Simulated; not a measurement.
# S2TlCo2Ir, HSE06: a self-consistent calculation at fixed positions

Program: an electronic-structure code (development build), plane waves with its own PAW datasets. The cell is a crystal's, with a point defect. It was generated, and needn't be a real material.

## Input

Lengths are in Å, energies in eV and positions fractional. Keys for the starting density, mixing and convergence are left out.

```yaml
crystal:
  lattice:
    - [0.025321, 3.897494, -0.024925]
    - [3.921349, 0.025321, 0.027396]
    - [1.925896, 2.004568, -6.842877]
  atoms:
    - { symbol: S, position: [0.376069, 0.335831, 0.313634] }
    - { symbol: S, position: [0.629876, 0.64765, 0.701017] }
    - { symbol: Tl, position: [0.999451, 0.017991, 0.024878] }
    - { symbol: Co, position: [0.724554, 0.171397, 0.53632] }
    - { symbol: Co, position: [0.234242, 0.678395, 0.522384] }
    - { symbol: Ir, position: [0.499134, 0.308241, 0.985658] }
kpoints:
  mp_grid: { grid: [3, 3, 2], shift: [0, 0, 0] }
magnetization:
  spin_polarized: false
scf:
  occupations: { method: gaussian, width: 0.0255 }
hamiltonian:
  pseudopotentials: { kind: paw }
  xc: hse06
basis:
  ecutwfc: 420
```

## Result

The hybrid ran on the mesh above. Its free energy and density were then corrected to a 5×5×3 mesh, by adding the change that a PBE run showed between the two meshes.

- Free energy: -35431.8648 eV per cell, -5905.3108 eV per atom (its zero depends on the PAW datasets)
- Valence electrons: 76
- k-points at the start of the run: 10
- Spin: not polarised

Electrons near each atom are the smooth valence density's integral over a sphere (radii in Å: S 1.32, Tl 1.40, Co 1.39, Ir 1.40). The spheres may overlap, only waves up to 11 Å⁻¹ are summed, and the values aren't ionic charges.

| Atom | Electrons |
|---|---|
| S 1 | 5.41 |
| S 2 | 5.93 |
| Tl 3 | 11.98 |
| Co 4 | 16.78 |
| Co 5 | 16.71 |
| Ir 6 | 16.89 |

Long-wave Fourier components of the smooth valence density, as its integral over the cell times exp(-iG·r), in electrons:

| h k l | d, Å | Re | Im |
|---|---|---|---|
| 0 0 1 | 6.843 | -8.46 | 5.61 |
| 0 1 0 | 3.783 | 0.84 | -12.2 |
| 1 0 1 | 3.761 | -6.99 | -2.20 |
| 0 1 1 | 3.755 | 1.46 | -13.6 |
| 1 0 0 | 3.735 | -9.29 | -0.09 |
| 0 0 2 | 3.422 | 38.8 | -9.55 |
| 0 1 -1 | 2.994 | 6.06 | -9.25 |
| 1 0 2 | 2.982 | 3.08 | -4.86 |
| 0 1 2 | 2.953 | 7.61 | -12.9 |
| 1 0 -1 | 2.945 | 3.11 | 2.61 |
| 1 1 1 | 2.782 | -9.32 | -2.73 |
| 1 -1 0 | 2.746 | -9.03 | 0.11 |
| 1 1 0 | 2.578 | 26.9 | 20.3 |
| 1 1 2 | 2.577 | 27.4 | 11.4 |

This state isn't known to be the ground state.
